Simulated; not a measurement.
# La2Ni2Ge2H2, a composed functional: a self-consistent calculation at fixed positions

Program: an electronic-structure code (development build), plane waves with its own PAW datasets. The cell is a known structure type with other elements put in, at an estimated volume. It was generated, and needn't be a real material.

## Input

Lengths are in Å, energies in eV and positions fractional. Keys for the starting density, mixing and convergence are left out.

```yaml
crystal:
  lattice:
    - [4.113308, 0.0, 0.0]
    - [0.0, 4.113308, 0.0]
    - [0.0, 0.0, 7.980465]
  atoms:
    - { symbol: La, position: [0.25, 0.25, 0.15473] }
    - { symbol: La, position: [0.75, 0.75, 0.84527] }
    - { symbol: Ni, position: [0.75, 0.25, 0.5] }
    - { symbol: Ni, position: [0.25, 0.75, 0.5] }
    - { symbol: Ge, position: [0.25, 0.25, 0.65441] }
    - { symbol: Ge, position: [0.75, 0.75, 0.34559] }
    - { symbol: H, position: [0.75, 0.25, 0.0] }
    - { symbol: H, position: [0.25, 0.75, 0.0] }
kpoints:
  mp_grid: { grid: [3, 3, 1], shift: [0, 0, 0] }
magnetization:
  spin_polarized: false
scf:
  occupations: { method: cold, width: 0.0152 }
hamiltonian:
  pseudopotentials: { kind: paw }
  xc:
    exchange: pbe
    correlation: pbe
    exx: { coeff: 0.475, omega: 0.205 }
basis:
  ecutwfc: 420
```

## Result

The hybrid ran on the mesh above. Its free energy and density were then corrected to a 5×5×3 mesh, by adding the change that a PBE run showed between the two meshes.

- Free energy: -32820.3655 eV per cell, -4102.5457 eV per atom (its zero depends on the PAW datasets)
- Valence electrons: 88
- k-points at the start of the run: 3
- Spin: not polarised

Electrons near each atom are the smooth valence density's integral over a sphere (radii in Å: La 1.40, Ni 1.38, Ge 1.40, H 0.66). The spheres may overlap, only waves up to 11 Å⁻¹ are summed, and the values aren't ionic charges.

| Atom | Electrons |
|---|---|
| La 1 | 8.11 |
| La 2 | 8.11 |
| Ni 3 | 17.78 |
| Ni 4 | 17.78 |
| Ge 5 | 13.00 |
| Ge 6 | 13.00 |
| H 7 | 0.68 |
| H 8 | 0.68 |

Long-wave Fourier components of the smooth valence density, as its integral over the cell times exp(-iG·r), in electrons:

| h k l | d, Å | Re | Im |
|---|---|---|---|
| 0 0 1 | 7.981 | -37.1 | 0.00 |
| 0 0 2 | 3.990 | 20.0 | 0.00 |
| 0 1 1 | 3.656 | 8.98 | 0.00 |
| 0 1 -1 | 3.656 | -8.98 | 0.00 |
| 1 0 1 | 3.656 | 8.98 | 0.00 |
| 1 0 -1 | 3.656 | -8.98 | 0.00 |
| 1 1 0 | 2.909 | 2.18 | 0.00 |
| 1 -1 0 | 2.909 | -2.18 | 0.00 |
| 0 1 2 | 2.864 | -24.2 | 0.00 |
| 0 1 -2 | 2.864 | 24.2 | 0.00 |
| 1 0 2 | 2.864 | -24.2 | 0.00 |
| 1 0 -2 | 2.864 | 24.2 | 0.00 |
| 1 1 1 | 2.733 | -18.3 | 0.00 |
| 1 1 -1 | 2.733 | -18.3 | 0.00 |

This state isn't known to be the ground state.
